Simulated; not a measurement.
# Te4Au4I3, r2SCAN: a self-consistent calculation at fixed positions

Program: an electronic-structure code (development build), plane waves with its own PAW datasets. The cell is a crystal's, with a point defect. It was generated, and needn't be a real material.

## Input

Lengths are in Å, energies in eV and positions fractional. Keys for the starting density, mixing and convergence are left out.

```yaml
crystal:
  lattice:
    - [7.450354, -0.128872, -0.045759]
    - [-0.134356, 7.560426, 0.008761]
    - [-2.11348, 0.043807, 7.080288]
  atoms:
    - { symbol: Te, position: [0.667123, 0.155502, 0.007798] }
    - { symbol: Te, position: [0.308236, 0.651461, 0.500735] }
    - { symbol: Te, position: [0.326166, 0.862148, 0.013128] }
    - { symbol: Te, position: [0.666604, 0.363832, 0.494032] }
    - { symbol: Au, position: [0.470621, 0.15649, 0.238915] }
    - { symbol: Au, position: [0.554314, 0.649004, 0.245102] }
    - { symbol: Au, position: [0.521255, 0.871378, 0.753716] }
    - { symbol: Au, position: [0.453755, 0.366376, 0.763235] }
    - { symbol: I, position: [0.16558, 0.072641, 0.417105] }
    - { symbol: I, position: [0.808922, 0.609682, 0.113396] }
    - { symbol: I, position: [0.169839, 0.409189, 0.873465] }
kpoints:
  mp_grid: { grid: [3, 3, 3], shift: [0.0, 0.5, 0.5] }
magnetization:
  spin_polarized: false
scf:
  occupations: { method: fermi_dirac, width: 0.0121 }
  lower_state_search: "off"
hamiltonian:
  pseudopotentials: { kind: paw }
  xc: r2scan
basis:
  ecutwfc: 500
```

## Result

- Free energy: -103216.3593 eV per cell, -9383.3054 eV per atom (its zero depends on the PAW datasets)
- Energy extrapolated to zero smearing: -103216.3571 eV per cell
- Valence electrons: 191
- k-points at the start of the run: 14
- Spin: not polarised

Electrons near each atom are the smooth valence density's integral over a sphere (radii in Å: Te 1.40, Au 1.40, I 1.40). The spheres may overlap, only waves up to 11 Å⁻¹ are summed, and the values aren't ionic charges.

| Atom | Electrons |
|---|---|
| Te 1 | 14.09 |
| Te 2 | 13.95 |
| Te 3 | 14.03 |
| Te 4 | 14.05 |
| Au 5 | 17.93 |
| Au 6 | 17.98 |
| Au 7 | 17.81 |
| Au 8 | 17.92 |
| I 9 | 15.02 |
| I 10 | 15.20 |
| I 11 | 15.14 |

Long-wave Fourier components of the smooth valence density, as its integral over the cell times exp(-iG·r), in electrons:

| h k l | d, Å | Re | Im |
|---|---|---|---|
| 0 1 0 | 7.557 | -11.7 | -6.31 |
| 1 0 0 | 7.123 | -72.1 | -13.6 |
| 0 0 1 | 7.067 | 12.5 | -8.99 |
| 1 0 -1 | 5.961 | -19.1 | 14.1 |
| 1 -1 0 | 5.271 | -8.75 | -11.7 |
| 0 1 1 | 5.167 | 11.9 | -3.43 |
| 0 1 -1 | 5.157 | -3.81 | 11.2 |
| 1 1 0 | 5.100 | 0.19 | -13.1 |
| 1 -1 -1 | 4.748 | 13.7 | 13.4 |
| 1 1 -1 | 4.615 | -8.37 | 12.9 |
| 1 0 1 | 4.414 | 13.2 | 9.86 |
| 1 -1 1 | 3.844 | -45.6 | -3.63 |
| 1 1 1 | 3.780 | -50.2 | 8.71 |
| 0 2 0 | 3.779 | -8.05 | -7.48 |

This state isn't known to be the ground state.
